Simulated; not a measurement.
# Br6Ti2, a composed functional: a self-consistent calculation at fixed positions

Program: an electronic-structure code (development build), plane waves with its own PAW datasets. The cell is a known structure type with other elements put in, at an estimated volume. It was generated, and needn't be a real material.

## Input

Lengths are in Å, energies in eV and positions fractional. Keys for the starting density, mixing and convergence are left out.

```yaml
crystal:
  lattice:
    - [6.522721, 0.0, 0.0]
    - [-3.261361, 5.648845, 0.0]
    - [0.0, 0.0, 5.946037]
  atoms:
    - { symbol: Br, position: [0.31705, 0.0, 0.25] }
    - { symbol: Br, position: [0.31705, 0.31705, 0.75] }
    - { symbol: Br, position: [0.0, 0.31705, 0.25] }
    - { symbol: Br, position: [0.68295, 0.0, 0.75] }
    - { symbol: Br, position: [0.68295, 0.68295, 0.25] }
    - { symbol: Br, position: [0.0, 0.68295, 0.75] }
    - { symbol: Ti, position: [0.0, 0.0, 0.0] }
    - { symbol: Ti, position: [0.0, 0.0, 0.5] }
kpoints:
  mp_grid: { grid: [3, 3, 3], shift: [0.0, 0.0, 0.0] }
magnetization:
  spin_polarized: false
scf:
  occupations: { method: gaussian, width: 0.2116 }
  lower_state_search: "off"
hamiltonian:
  pseudopotentials: { kind: paw }
  xc:
    exchange: { pbe: { weight: 1.0, kappa: 1.093, mu: 0.2091 } }
    correlation: lyp
basis:
  ecutwfc: 420
```

## Result

- Free energy: -21691.8488 eV per cell, -2711.4811 eV per atom (its zero depends on the PAW datasets)
- Energy extrapolated to zero smearing: -21691.8123 eV per cell
- Valence electrons: 66
- k-points at the start of the run: 6
- Spin: not polarised

Electrons near each atom are the smooth valence density's integral over a sphere (radii in Å: Br 1.40, Ti 1.40). The spheres may overlap, only waves up to 11 Å⁻¹ are summed, and the values aren't ionic charges.

| Atom | Electrons |
|---|---|
| Br 1 | 6.14 |
| Br 2 | 6.14 |
| Br 3 | 6.14 |
| Br 4 | 6.14 |
| Br 5 | 6.14 |
| Br 6 | 6.14 |
| Ti 7 | 10.95 |
| Ti 8 | 10.95 |

Long-wave Fourier components of the smooth valence density, as the integral over the cell of the density times exp(-iG·r), in electrons:

| h k l | d, Å | Re | Im |
|---|---|---|---|
| 1 -1 0 | 5.649 | 22.1 | 0.00 |
| 0 1 0 | 5.649 | 22.1 | 0.00 |
| 1 0 0 | 5.649 | 22.1 | 0.00 |
| 2 -1 0 | 3.261 | 5.78 | 0.00 |
| 1 1 0 | 3.261 | 5.78 | 0.00 |
| 1 -2 0 | 3.261 | 5.78 | 0.00 |
| 0 0 2 | 2.973 | -2.79 | 0.00 |
| 1 1 1 | 2.860 | -13.4 | 0.00 |
| 1 1 -1 | 2.860 | 13.4 | 0.00 |
| 1 -2 1 | 2.860 | -13.4 | 0.00 |
| 1 -2 -1 | 2.860 | 13.4 | 0.00 |
| 2 -1 1 | 2.860 | 13.4 | 0.00 |
| 2 -1 -1 | 2.860 | -13.4 | 0.00 |
| 2 -2 0 | 2.824 | 12.0 | 0.00 |

This state isn't known to be the ground state.
